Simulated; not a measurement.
# Ge2Tb, PBE +U: a self-consistent calculation at fixed positions

Program: an electronic-structure code (development build), plane waves with its own PAW datasets. The cell is a known structure type with other elements put in, at an estimated volume. It was generated, and needn't be a real material.

## Input

Lengths are in Å, energies in eV and positions fractional. Keys for the starting density, mixing and convergence are left out.

```yaml
crystal:
  lattice:
    - [2.074706, 3.593495, 0.0]
    - [-2.074706, 3.593495, 0.0]
    - [0.0, 0.0, 4.037026]
  atoms:
    - { symbol: Ge, position: [0.3333, 0.3334, 0.5] }
    - { symbol: Ge, position: [0.6666, 0.6667, 0.5] }
    - { symbol: Tb, position: [0.0, 0.0, 0.0] }
kpoints:
  mp_grid: { grid: [5, 5, 5], shift: [0.0, 0.0, 0.0] }
magnetization:
  spin_polarized: false
scf:
  occupations: { method: gaussian, width: 0.0171 }
hamiltonian:
  pseudopotentials: { kind: paw }
  xc: pbe
  hubbard:
    projectors: all-electron-ortho-atomic
    sites: [{ species: Tb, l: f, u_eff: 4.55 }]
basis:
  ecutwfc: 420
```

## Result

- Free energy: -18528.3666 eV per cell, -6176.1222 eV per atom (its zero depends on the PAW datasets)
- Energy extrapolated to zero smearing: -18528.3662 eV per cell
- Valence electrons: 47
- k-points at the start of the run: 63 (the crystal's symmetry wasn't imposed)
- Spin: not polarised

Electrons near each atom are the smooth valence density's integral over a sphere (radii in Å: Ge 1.40, Tb 1.40). The spheres may overlap, only waves up to 11 Å⁻¹ are summed, and the values aren't ionic charges.

| Atom | Electrons |
|---|---|
| Ge 1 | 13.21 |
| Ge 2 | 13.21 |
| Tb 3 | 16.96 |

Eigenvalues of the Hubbard occupation matrices (for one spin):

- Tb 3 4f: 0.02 0.03 0.13 1.00 1.00 1.00 1.00

Long-wave Fourier components of the smooth valence density, as its integral over the cell times exp(-iG·r), in electrons:

| h k l | d, Å | Re | Im |
|---|---|---|---|
| 0 0 1 | 4.037 | -8.29 | 0.00 |
| 1 0 0 | 3.594 | 2.42 | 0.00 |
| 0 1 0 | 3.594 | 2.42 | 0.00 |
| 1 1 0 | 3.594 | 2.43 | 0.00 |
| 0 1 1 | 2.684 | 19.5 | 0.00 |
| 0 1 -1 | 2.684 | 19.5 | 0.00 |
| 1 0 1 | 2.684 | 19.5 | 0.00 |
| 1 0 -1 | 2.684 | 19.5 | 0.00 |
| 1 1 1 | 2.684 | 19.5 | 0.00 |
| 1 1 -1 | 2.684 | 19.5 | 0.00 |
| 1 -1 0 | 2.075 | 23.1 | 0.01 |
| 2 1 0 | 2.075 | 23.1 | 0.00 |
| 1 2 0 | 2.075 | 23.1 | 0.00 |
| 0 0 2 | 2.018 | 22.3 | 0.00 |

This state isn't known to be the ground state.
